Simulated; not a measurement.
# B6Bi2, a composed functional: a self-consistent calculation at fixed positions

Program: an electronic-structure code (development build), plane waves with its own PAW datasets. The cell is a known structure type with other elements put in, at an estimated volume. It was generated, and needn't be a real material.

## Input

Lengths are in Å, energies in eV and positions fractional. Keys for the starting density, mixing and convergence are left out.

```yaml
crystal:
  lattice:
    - [4.590553, 0.0, 0.0]
    - [0.0, 4.590553, 0.0]
    - [0.0, 0.0, 4.590553]
  atoms:
    - { symbol: B, position: [0.25, 0.0, 0.5] }
    - { symbol: B, position: [0.5, 0.75, 0.0] }
    - { symbol: B, position: [0.75, 0.0, 0.5] }
    - { symbol: B, position: [0.5, 0.25, 0.0] }
    - { symbol: B, position: [0.0, 0.5, 0.75] }
    - { symbol: B, position: [0.0, 0.5, 0.25] }
    - { symbol: Bi, position: [0.0, 0.0, 0.0] }
    - { symbol: Bi, position: [0.5, 0.5, 0.5] }
kpoints:
  mp_grid: { grid: [4, 4, 4], shift: [0.5, 0.5, 0.5] }
magnetization:
  spin_polarized: false
scf:
  occupations: { method: fermi_dirac, width: 0.0963 }
  lower_state_search: "off"
hamiltonian:
  pseudopotentials: { kind: paw }
  xc: { exchange: rpw86, correlation: lyp }
basis:
  ecutwfc: 420
```

## Result

- Free energy: -25860.6790 eV per cell, -3232.5849 eV per atom (its zero depends on the PAW datasets)
- Energy extrapolated to zero smearing: -25860.6272 eV per cell
- Valence electrons: 48
- k-points at the start of the run: 4
- Spin: not polarised

Electrons near each atom are the smooth valence density's integral over a sphere (radii in Å: B 1.15, Bi 1.40). The spheres may overlap, only waves up to 11 Å⁻¹ are summed, and the values aren't ionic charges.

| Atom | Electrons |
|---|---|
| B 1 | 2.51 |
| B 2 | 2.51 |
| B 3 | 2.51 |
| B 4 | 2.51 |
| B 5 | 2.51 |
| B 6 | 2.51 |
| Bi 7 | 13.06 |
| Bi 8 | 13.06 |

Long-wave Fourier components of the smooth valence density, as its integral over the cell times exp(-iG·r), in electrons:

| h k l | d, Å | Re | Im |
|---|---|---|---|
| 0 1 1 | 3.246 | 14.0 | 0.00 |
| 0 1 -1 | 3.246 | 14.0 | 0.00 |
| 1 0 1 | 3.246 | 14.0 | 0.00 |
| 1 0 -1 | 3.246 | 14.0 | 0.00 |
| 1 1 0 | 3.246 | 14.0 | 0.00 |
| 1 -1 0 | 3.246 | 14.0 | 0.00 |
| 0 0 2 | 2.295 | 12.7 | 0.00 |
| 0 2 0 | 2.295 | 12.7 | 0.00 |
| 2 0 0 | 2.295 | 12.7 | 0.00 |
| 0 1 2 | 2.053 | 2.04 | 0.00 |
| 0 1 -2 | 2.053 | 2.04 | 0.00 |
| 0 2 1 | 2.053 | -2.04 | 0.00 |
| 0 2 -1 | 2.053 | -2.04 | 0.00 |
| 1 0 2 | 2.053 | -2.04 | 0.00 |

This state isn't known to be the ground state.
